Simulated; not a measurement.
# I6Tl2Pb2, a composed functional: a self-consistent calculation at fixed positions

Program: an electronic-structure code (development build), plane waves with its own PAW datasets. The cell matches entry 7221381 of the Crystallography Open Database, at 1.010 times its volume per atom.

## Input

Lengths are in Å, energies in eV and positions fractional. Keys for the starting density, mixing and convergence are left out.

```yaml
crystal:
  lattice:
    - [4.639738, 0.0, 0.0]
    - [2.319869, -7.466216, 0.0]
    - [0.0, 0.0, -11.894784]
  atoms:
    - { symbol: I, position: [0.9224, 0.1552, 0.75] }
    - { symbol: I, position: [0.0776, 0.8448, 0.25] }
    - { symbol: Tl, position: [0.2489, 0.5022, 0.75] }
    - { symbol: Tl, position: [0.7511, 0.4978, 0.25] }
    - { symbol: I, position: [0.6436, 0.7128, 0.9435] }
    - { symbol: I, position: [0.3564, 0.2872, 0.4435] }
    - { symbol: I, position: [0.3564, 0.2872, 0.0565] }
    - { symbol: I, position: [0.6436, 0.7128, 0.5565] }
    - { symbol: Pb, position: [0.0, 0.0, 0.0] }
    - { symbol: Pb, position: [0.0, 0.0, 0.5] }
kpoints:
  mp_grid: { grid: [2, 1, 1], shift: [0, 0, 0] }
magnetization:
  spin_polarized: false
scf:
  occupations: { method: fermi_dirac, width: 0.023 }
hamiltonian:
  pseudopotentials: { kind: paw }
  xc:
    exchange: pbe
    correlation: pbe
    exx: { coeff: 0.155, omega: 0.287 }
basis:
  ecutwfc: 420
```

## Result

The hybrid ran on the mesh above. Its free energy and density were then corrected to a 4×3×2 mesh, by adding the change that a PBE run showed between the two meshes.

- Free energy: -91811.3720 eV per cell, -9181.1372 eV per atom (its zero depends on the PAW datasets)
- Valence electrons: 156
- k-points at the start of the run: 2
- Spin: not polarised

Electrons near each atom are the smooth valence density's integral over a sphere (radii in Å: I 1.40, Tl 1.40, Pb 1.40). The spheres may overlap, only waves up to 11 Å⁻¹ are summed, and the values aren't ionic charges.

| Atom | Electrons |
|---|---|
| I 1 | 15.10 |
| I 2 | 15.10 |
| Tl 3 | 11.11 |
| Tl 4 | 11.11 |
| I 5 | 15.09 |
| I 6 | 15.09 |
| I 7 | 15.09 |
| I 8 | 15.09 |
| Pb 9 | 11.81 |
| Pb 10 | 11.81 |

Long-wave Fourier components of the smooth valence density, as its integral over the cell times exp(-iG·r), in electrons:

| h k l | d, Å | Re | Im |
|---|---|---|---|
| 0 1 0 | 7.466 | 4.70 | 0.00 |
| 0 1 1 | 6.324 | 4.21 | 0.00 |
| 0 1 -1 | 6.324 | -4.21 | 0.00 |
| 0 0 2 | 5.947 | 16.6 | 0.00 |
| 0 1 2 | 4.652 | 15.2 | 0.00 |
| 0 1 -2 | 4.652 | 15.2 | 0.00 |
| 1 0 0 | 4.431 | 10.6 | 0.00 |
| 1 1 0 | 4.431 | 10.6 | 0.00 |
| 1 0 1 | 4.152 | -7.76 | 0.00 |
| 1 0 -1 | 4.152 | 7.76 | 0.00 |
| 1 1 1 | 4.152 | 7.75 | 0.00 |
| 1 1 -1 | 4.152 | -7.75 | 0.00 |
| 0 2 0 | 3.733 | -16.8 | 0.00 |
| 0 2 1 | 3.562 | 29.1 | 0.00 |

This state isn't known to be the ground state.
